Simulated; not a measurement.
# NiGeMn, PBE0: a self-consistent calculation at fixed positions

Program: an electronic-structure code (development build), plane waves with its own PAW datasets. The cell is a known structure type with other elements put in, at an estimated volume. It was generated, and needn't be a real material.

## Input

Lengths are in Å, energies in eV and positions fractional. Keys for the starting density, mixing and convergence are left out.

```yaml
crystal:
  lattice:
    - [0.0, 2.744767, 2.744767]
    - [2.744767, 0.0, 2.744767]
    - [2.744767, 2.744767, 0.0]
  atoms:
    - { symbol: Ni, position: [0.25, 0.25, 0.25], spin: 2.0 }
    - { symbol: Ge, position: [0.0, 0.0, 0.0] }
    - { symbol: Mn, position: [0.5, 0.5, 0.5], spin: 4.5 }
kpoints:
  mp_grid: { grid: [6, 6, 6], shift: [0, 0, 0] }
magnetization:
  spin_polarized: true
scf:
  occupations: { method: fermi_dirac, width: 0.0385 }
hamiltonian:
  pseudopotentials: { kind: paw }
  xc: pbe0
basis:
  ecutwfc: 420
```

## Result

- Free energy: -14032.3699 eV per cell, -4677.4566 eV per atom (its zero depends on the PAW datasets)
- Energy extrapolated to zero smearing: -14032.3693 eV per cell
- Valence electrons: 47
- k-points at the start of the run: 16
- Spin: collinear
- Total spin moment of the cell: about 3.5 μB

Electrons near each atom are the smooth valence density's integral over a sphere (radii in Å: Ni 1.38, Ge 1.40, Mn 1.40). The spheres may overlap, only waves up to 11 Å⁻¹ are summed, and the values aren't ionic charges. The spin moments are the program's own, from other spheres that don't overlap.

| Atom | Electrons | Spin moment, μB |
|---|---|---|
| Ni 1 | 18.40 | 0.01 |
| Ge 2 | 13.29 | -0.17 |
| Mn 3 | 14.44 | 3.79 |

Long-wave Fourier components of the smooth valence density, as the integral over the cell of the density times exp(-iG·r), in electrons:

| h k l | d, Å | Re | Im |
|---|---|---|---|
| 0 0 1 | 3.169 | -0.72 | -14.1 |
| 0 1 0 | 3.169 | -0.72 | -14.1 |
| 1 0 0 | 3.169 | -0.72 | -14.1 |
| 1 1 1 | 3.169 | -0.72 | 14.1 |
| 0 1 1 | 2.745 | 5.84 | 0.00 |
| 1 0 1 | 2.745 | 5.84 | 0.00 |
| 1 1 0 | 2.745 | 5.84 | 0.00 |
| 1 2 1 | 1.941 | 24.6 | 0.00 |
| 2 1 1 | 1.941 | 24.6 | 0.00 |
| 0 1 -1 | 1.941 | 24.6 | 0.00 |
| 1 0 -1 | 1.941 | 24.6 | 0.00 |
| 1 1 2 | 1.941 | 24.6 | 0.00 |
| 1 -1 0 | 1.941 | 24.6 | 0.00 |
| 0 1 2 | 1.655 | 0.12 | 8.70 |

This state isn't known to be the ground state.
